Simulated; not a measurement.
# Pb2V6, a composed functional: a self-consistent calculation at fixed positions

Program: an electronic-structure code (development build), plane waves with its own PAW datasets. The cell is strained, with displaced atoms. It was generated, and needn't be a real material.

## Input

Lengths are in Å, energies in eV and positions fractional. Keys for the starting density, mixing and convergence are left out.

```yaml
crystal:
  lattice:
    - [5.061841, -0.044997, -0.010848]
    - [-0.044997, 5.032536, -0.048115]
    - [-0.010848, -0.048115, 5.057519]
  atoms:
    - { symbol: Pb, position: [0.998806, 0.990016, 0.996857] }
    - { symbol: Pb, position: [0.487367, 0.508035, 0.507111] }
    - { symbol: V, position: [0.247463, 0.992365, 0.498322] }
    - { symbol: V, position: [0.500624, 0.773063, 0.009045] }
    - { symbol: V, position: [0.754591, 0.004388, 0.499131] }
    - { symbol: V, position: [0.510323, 0.242984, 0.991774] }
    - { symbol: V, position: [0.987488, 0.511892, 0.773313] }
    - { symbol: V, position: [0.995236, 0.494243, 0.232186] }
kpoints:
  mp_grid: { grid: [2, 2, 2], shift: [0, 0, 0] }
magnetization:
  spin_polarized: false
scf:
  occupations: { method: fermi_dirac }
hamiltonian:
  pseudopotentials: { kind: paw }
  xc:
    exchange: pbe
    correlation: pbe
    exx: { coeff: 0.352, omega: 0.253 }
basis:
  ecutwfc: 420
```

## Result

The hybrid ran on the mesh above. Its free energy and density were then corrected to a 4×4×4 mesh, by adding the change that a PBE run showed between the two meshes.

- Free energy: -41283.8492 eV per cell, -5160.4811 eV per atom (its zero depends on the PAW datasets)
- Valence electrons: 106
- k-points at the start of the run: 8
- Spin: not polarised

Electrons near each atom are the smooth valence density's integral over a sphere (radii in Å: Pb 1.40, V 1.40). The spheres may overlap, only waves up to 11 Å⁻¹ are summed, and the values aren't ionic charges.

| Atom | Electrons |
|---|---|
| Pb 1 | 12.55 |
| Pb 2 | 12.45 |
| V 3 | 12.19 |
| V 4 | 12.25 |
| V 5 | 12.18 |
| V 6 | 12.20 |
| V 7 | 12.26 |
| V 8 | 12.22 |

Long-wave Fourier components of the smooth valence density, as the integral over the cell of the density times exp(-iG·r), in electrons:

| h k l | d, Å | Re | Im |
|---|---|---|---|
| 1 0 0 | 5.061 | 0.50 | 1.16 |
| 0 0 1 | 5.057 | 2.80 | 0.42 |
| 0 1 0 | 5.031 | 2.08 | 1.79 |
| 0 1 -1 | 3.601 | -1.66 | 0.26 |
| 1 -1 0 | 3.600 | -3.69 | -0.76 |
| 1 0 -1 | 3.585 | 1.51 | 1.80 |
| 1 0 1 | 3.569 | 0.49 | 1.33 |
| 1 1 0 | 3.537 | -1.20 | 0.32 |
| 0 1 1 | 3.533 | -1.82 | -0.47 |
| 1 -1 1 | 2.948 | -1.80 | -0.96 |
| 1 1 -1 | 2.921 | -2.74 | -0.25 |
| 1 -1 -1 | 2.919 | -5.98 | -2.20 |
| 1 1 1 | 2.876 | -5.59 | 0.86 |
| 2 0 0 | 2.531 | 26.7 | 1.81 |

This state isn't known to be the ground state.
